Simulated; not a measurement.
# SrGe2Cd2, r2SCAN: a self-consistent calculation at fixed positions

Program: an electronic-structure code (development build), plane waves with its own PAW datasets. The cell is strained, with displaced atoms. It was generated, and needn't be a real material.

## Input

Lengths are in Å, energies in eV and positions fractional. Keys for the starting density, mixing and convergence are left out.

```yaml
crystal:
  lattice:
    - [0.072523, 4.686139, 0.038476]
    - [4.749495, 0.072523, -0.038648]
    - [2.460293, 2.330266, -6.014986]
  atoms:
    - { symbol: Sr, position: [0.985849, 0.982346, 0.004335] }
    - { symbol: Ge, position: [0.424989, 0.363919, 0.212367] }
    - { symbol: Ge, position: [0.609768, 0.631898, 0.761981] }
    - { symbol: Cd, position: [0.719672, 0.230313, 0.523253] }
    - { symbol: Cd, position: [0.24368, 0.750696, 0.491502] }
kpoints:
  mp_grid: { grid: [4, 4, 3], shift: [0.5, 0.5, 0.0] }
magnetization:
  spin_polarized: false
scf:
  occupations: { method: gaussian, width: 0.2626 }
  lower_state_search: "off"
hamiltonian:
  pseudopotentials: { kind: paw }
  xc: r2scan
basis:
  ecutwfc: 500
```

## Result

- Free energy: -28698.7945 eV per cell, -5739.7589 eV per atom (its zero depends on the PAW datasets)
- Energy extrapolated to zero smearing: -28698.7695 eV per cell
- Valence electrons: 78
- k-points at the start of the run: 24
- Spin: not polarised

Electrons near each atom are the smooth valence density's integral over a sphere (radii in Å: Sr 1.40, Ge 1.40, Cd 1.40). The spheres may overlap, only waves up to 11 Å⁻¹ are summed, and the values aren't ionic charges.

| Atom | Electrons |
|---|---|
| Sr 1 | 7.95 |
| Ge 2 | 12.81 |
| Ge 3 | 12.85 |
| Cd 4 | 18.72 |
| Cd 5 | 18.69 |

Long-wave Fourier components of the smooth valence density, as its integral over the cell times exp(-iG·r), in electrons:

| h k l | d, Å | Re | Im |
|---|---|---|---|
| 0 0 1 | 6.014 | -23.9 | 1.71 |
| 0 1 1 | 4.441 | -11.8 | -1.26 |
| 0 1 0 | 4.391 | -6.91 | 0.64 |
| 1 0 0 | 4.390 | -15.2 | 2.40 |
| 1 0 1 | 4.340 | -9.86 | 0.80 |
| 1 1 1 | 3.387 | -3.04 | -3.14 |
| 1 -1 0 | 3.284 | -4.02 | -4.08 |
| 0 1 2 | 3.088 | 8.92 | 1.78 |
| 1 0 -1 | 3.071 | 17.4 | -0.21 |
| 0 1 -1 | 3.038 | 12.6 | -0.67 |
| 1 0 2 | 3.021 | 20.2 | 0.88 |
| 0 0 2 | 3.007 | 12.5 | -5.70 |
| 1 1 0 | 2.951 | 33.2 | 5.20 |
| 1 1 2 | 2.951 | 34.0 | 3.04 |

This state isn't known to be the ground state.
